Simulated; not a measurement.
# S8Sm4Nb2Cs2, PBE: a self-consistent calculation at fixed positions

Program: an electronic-structure code (development build), plane waves with its own PAW datasets. The cell is a known structure type with other elements put in, then strained and with its atoms displaced. It was generated, and needn't be a real material.

## Input

Lengths are in Å, energies in eV and positions fractional. Keys for the starting density, mixing and convergence are left out.

```yaml
crystal:
  lattice:
    - [4.135287, 0.015028, -0.039159]
    - [2.041546, -7.159373, 0.160959]
    - [0.135133, 0.358761, -14.02462]
  atoms:
    - { symbol: S, position: [0.259814, 0.491363, 0.392008] }
    - { symbol: S, position: [0.753981, 0.531343, 0.898179] }
    - { symbol: S, position: [0.735612, 0.520483, 0.616413] }
    - { symbol: S, position: [0.262087, 0.483847, 0.11039] }
    - { symbol: Sm, position: [0.371537, 0.266143, 0.937901] }
    - { symbol: Sm, position: [0.619968, 0.735698, 0.437559] }
    - { symbol: Sm, position: [0.624689, 0.732655, 0.059303] }
    - { symbol: Sm, position: [0.373422, 0.271156, 0.55844] }
    - { symbol: Nb, position: [0.844611, 0.337246, 0.749712] }
    - { symbol: Nb, position: [0.160916, 0.663077, 0.247793] }
    - { symbol: S, position: [0.421445, 0.149209, 0.748828] }
    - { symbol: S, position: [0.567534, 0.840447, 0.250226] }
    - { symbol: Cs, position: [0.110531, 0.783059, 0.748477] }
    - { symbol: Cs, position: [0.894011, 0.203341, 0.248218] }
    - { symbol: S, position: [0.002955, 0.006611, 2.6e-05] }
    - { symbol: S, position: [0.008567, 0.00569, 0.494586] }
kpoints:
  mp_grid: { grid: [5, 3, 2], shift: [0.5, 0.0, 0.0] }
magnetization:
  spin_polarized: false
scf:
  occupations: { method: cold, width: 0.032 }
  lower_state_search: "off"
hamiltonian:
  pseudopotentials: { kind: paw }
  xc: pbe
basis:
  ecutwfc: 420
```

## Result

- Free energy: -60645.2057 eV per cell, -3790.3254 eV per atom (its zero depends on the PAW datasets)
- Energy extrapolated to zero smearing: -60645.2078 eV per cell
- Valence electrons: 156
- k-points at the start of the run: 16
- Spin: not polarised

Electrons near each atom are the smooth valence density's integral over a sphere (radii in Å: S 1.32, Sm 1.40, Nb 1.40, Cs 1.40). The spheres may overlap, only waves up to 11 Å⁻¹ are summed, and the values aren't ionic charges.

| Atom | Electrons |
|---|---|
| S 1 | 5.47 |
| S 2 | 5.46 |
| S 3 | 5.49 |
| S 4 | 5.54 |
| Sm 5 | 13.71 |
| Sm 6 | 13.73 |
| Sm 7 | 13.75 |
| Sm 8 | 13.71 |
| Nb 9 | 11.47 |
| Nb 10 | 11.59 |
| S 11 | 5.51 |
| S 12 | 5.57 |
| Cs 13 | 6.73 |
| Cs 14 | 6.72 |
| S 15 | 5.27 |
| S 16 | 5.30 |

Long-wave Fourier components of the smooth valence density, as its integral over the cell times exp(-iG·r), in electrons:

| h k l | d, Å | Re | Im |
|---|---|---|---|
| 0 0 1 | 14.009 | 0.39 | -0.31 |
| 0 1 0 | 7.160 | -18.7 | 0.91 |
| 0 0 2 | 7.005 | 7.59 | 0.31 |
| 0 1 -1 | 6.510 | -32.7 | 0.87 |
| 0 1 1 | 6.248 | 32.2 | -0.29 |
| 0 1 -2 | 5.139 | 4.45 | -1.52 |
| 0 1 2 | 4.885 | 3.79 | 0.35 |
| 0 0 3 | 4.670 | 0.58 | -0.64 |
| 0 1 -3 | 4.005 | -26.2 | 1.63 |
| 1 0 0 | 3.979 | -13.6 | -1.31 |
| 1 1 0 | 3.966 | -11.9 | -1.09 |
| 1 0 1 | 3.861 | -2.89 | 1.18 |
| 0 1 3 | 3.824 | 24.4 | 0.76 |
| 1 1 1 | 3.820 | 2.41 | -1.76 |

This state isn't known to be the ground state.
